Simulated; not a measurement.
# I3CsGePbNiF6, a composed functional: a self-consistent calculation at fixed positions

Program: an electronic-structure code (development build), plane waves with its own PAW datasets. The cell is a stack of two films. It was generated, and needn't be a real material.

## Input

Lengths are in Å, energies in eV and positions fractional. Keys for the starting density, mixing and convergence are left out.

```yaml
crystal:
  lattice:
    - [5.806774, -0.010693, -0.024242]
    - [0.0831, -5.638598, 0.006612]
    - [-0.043959, -0.012926, 10.517732]
  atoms:
    - { symbol: I, position: [0.64073, 0.906858, 0.482132] }
    - { symbol: I, position: [0.626082, 0.332677, 0.166229] }
    - { symbol: I, position: [0.182263, 0.830414, 0.166429] }
    - { symbol: Cs, position: [0.147321, 0.40577, 0.486822] }
    - { symbol: Ge, position: [0.710224, 0.922731, 0.181066] }
    - { symbol: Pb, position: [0.172345, 0.084548, 0.896578] }
    - { symbol: Ni, position: [0.712073, 0.527798, 0.88864] }
    - { symbol: F, position: [0.252873, 0.947402, 0.727907] }
    - { symbol: F, position: [0.554775, 0.886486, 0.966202] }
    - { symbol: F, position: [0.414316, 0.412807, 0.873208] }
    - { symbol: F, position: [0.737298, 0.701158, 0.735837] }
    - { symbol: F, position: [0.893096, 0.253977, 0.837553] }
    - { symbol: F, position: [0.038244, 0.76805, 0.941438] }
kpoints:
  mp_grid: { grid: [3, 3, 2], shift: [0.0, 0.5, 0.0] }
magnetization:
  spin_polarized: false
scf:
  occupations: { method: fermi_dirac }
  lower_state_search: "off"
hamiltonian:
  pseudopotentials: { kind: paw }
  xc:
    exchange: { pbe: { weight: 1.0, kappa: 0.914, mu: 0.2104 } }
    correlation: pbesol
basis:
  ecutwfc: 420
```

## Result

- Free energy: -55130.8434 eV per cell, -4240.8341 eV per atom (its zero depends on the PAW datasets)
- Energy extrapolated to zero smearing: -55130.7203 eV per cell
- Valence electrons: 148
- k-points at the start of the run: 10
- Spin: not polarised

Electrons near each atom are the smooth valence density's integral over a sphere (radii in Å: I 1.40, Cs 1.40, Ge 1.40, Pb 1.40, Ni 1.38, F 0.96). The spheres may overlap, only waves up to 11 Å⁻¹ are summed, and the values aren't ionic charges.

| Atom | Electrons |
|---|---|
| I 1 | 15.02 |
| I 2 | 15.18 |
| I 3 | 15.06 |
| Cs 4 | 6.67 |
| Ge 5 | 12.72 |
| Pb 6 | 12.29 |
| Ni 7 | 17.54 |
| F 8 | 6.69 |
| F 9 | 6.61 |
| F 10 | 6.65 |
| F 11 | 6.61 |
| F 12 | 6.75 |
| F 13 | 6.71 |

Long-wave Fourier components of the smooth valence density, as its integral over the cell times exp(-iG·r), in electrons:

| h k l | d, Å | Re | Im |
|---|---|---|---|
| 0 0 1 | 10.517 | 41.5 | 5.12 |
| 1 0 0 | 5.806 | -12.2 | 22.3 |
| 0 1 0 | 5.638 | 15.4 | 16.9 |
| 0 0 2 | 5.259 | -1.59 | 13.4 |
| 1 0 -1 | 5.101 | -1.81 | -5.64 |
| 1 0 1 | 5.065 | 5.45 | 10.4 |
| 0 1 1 | 4.974 | -2.71 | -14.1 |
| 0 1 -1 | 4.964 | -9.77 | 12.7 |
| 1 1 0 | 4.079 | 0.29 | -12.9 |
| 1 -1 0 | 4.012 | 6.55 | -16.2 |
| 1 0 -2 | 3.914 | -0.44 | -5.82 |
| 1 0 2 | 3.881 | -5.92 | 4.50 |
| 0 1 2 | 3.850 | 9.98 | -13.3 |
| 0 1 -2 | 3.841 | -8.19 | 19.5 |

This state isn't known to be the ground state.
